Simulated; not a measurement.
# Tl3Rh, PBE +U with spin-orbit coupling: a self-consistent calculation at fixed positions

Program: an electronic-structure code (development build), plane waves with its own PAW datasets. The cell is a known structure type with other elements put in, then strained and with its atoms displaced. It was generated, and needn't be a real material.

## Input

Lengths are in Å, energies in eV and positions fractional. Keys for the starting density, mixing and convergence are left out.

```yaml
crystal:
  lattice:
    - [4.433599, -0.046439, 0.065638]
    - [-0.046439, 4.561428, 0.038594]
    - [0.065638, 0.038594, 4.43581]
  atoms:
    - { symbol: Tl, position: [0.997546, 0.508753, 0.463016] }
    - { symbol: Tl, position: [0.528359, 0.061576, 0.505954] }
    - { symbol: Tl, position: [0.488533, 0.517227, 0.016088] }
    - { symbol: Rh, position: [0.968826, 0.04353, 0.028787], spin: 1, spin_axis: [0.99984, -0.01047, 0.0148] }
kpoints:
  mp_grid: { grid: [4, 4, 4], shift: [0.5, 0.0, 0.5] }
magnetization:
  noncollinear: true
  spin_orbit: true
scf:
  occupations: { method: methfessel_paxton, width: 0.1465 }
hamiltonian:
  pseudopotentials: { kind: paw_fr }
  xc: pbe
  hubbard:
    projectors: all-electron-ortho-atomic
    sites: [{ species: Rh, l: d, u: 4.48, j: 0.7 }]
basis:
  ecutwfc: 420
```

## Result

- Free energy: -40840.7628 eV per cell, -10210.1907 eV per atom (its zero depends on the PAW datasets)
- Energy extrapolated to zero smearing: -40840.7624 eV per cell
- Valence electrons: 56
- k-points at the start of the run: 64
- Spin: spinor wavefunctions
- Total spin moment of the cell: about (0.0, -0.1, 0.1) μB

Electrons near each atom are the smooth valence density's integral over a sphere (radii in Å: Tl 1.40, Rh 1.40). The spheres may overlap, only waves up to 11 Å⁻¹ are summed, and the values aren't ionic charges. The spin moments are the program's own, under a smooth weight round each atom that overlaps its neighbours', so an atom can show some of a neighbour's spin and they needn't add up to the total.

| Atom | Electrons | Spin moment (x, y, z), μB |
|---|---|---|
| Tl 1 | 11.38 | 0.00, -0.01, 0.01 |
| Tl 2 | 11.38 | 0.00, 0.00, 0.00 |
| Tl 3 | 11.36 | 0.00, -0.01, 0.01 |
| Rh 4 | 16.04 | 0.01, -0.05, 0.01 |

Eigenvalues of the Hubbard occupation matrices (spin and orbital together):

- Rh 4 4d: 0.11 0.88 0.89 0.92 0.92 0.94 0.95 0.95 0.95 0.96

Long-wave Fourier components of the smooth valence density, as its integral over the cell times exp(-iG·r), in electrons:

| h k l | d, Å | Re | Im |
|---|---|---|---|
| 0 1 0 | 4.560 | 3.05 | -5.79 |
| 0 0 1 | 4.434 | 4.21 | -5.23 |
| 1 0 0 | 4.431 | 4.14 | 3.81 |
| 1 -1 0 | 3.212 | 2.79 | 4.45 |
| 0 1 1 | 3.207 | 3.49 | 0.86 |
| 1 0 1 | 3.182 | 4.04 | -2.97 |
| 0 1 -1 | 3.151 | 4.01 | -0.55 |
| 1 1 0 | 3.145 | 5.01 | 3.04 |
| 1 0 -1 | 3.089 | 3.31 | 3.39 |
| 1 -1 1 | 2.613 | 26.2 | 5.92 |
| 1 1 1 | 2.607 | 25.4 | -5.42 |
| 1 -1 -1 | 2.590 | 24.2 | 7.81 |
| 1 1 -1 | 2.526 | 24.7 | -2.97 |
| 0 2 0 | 2.280 | 19.7 | -9.11 |

This state isn't known to be the ground state.
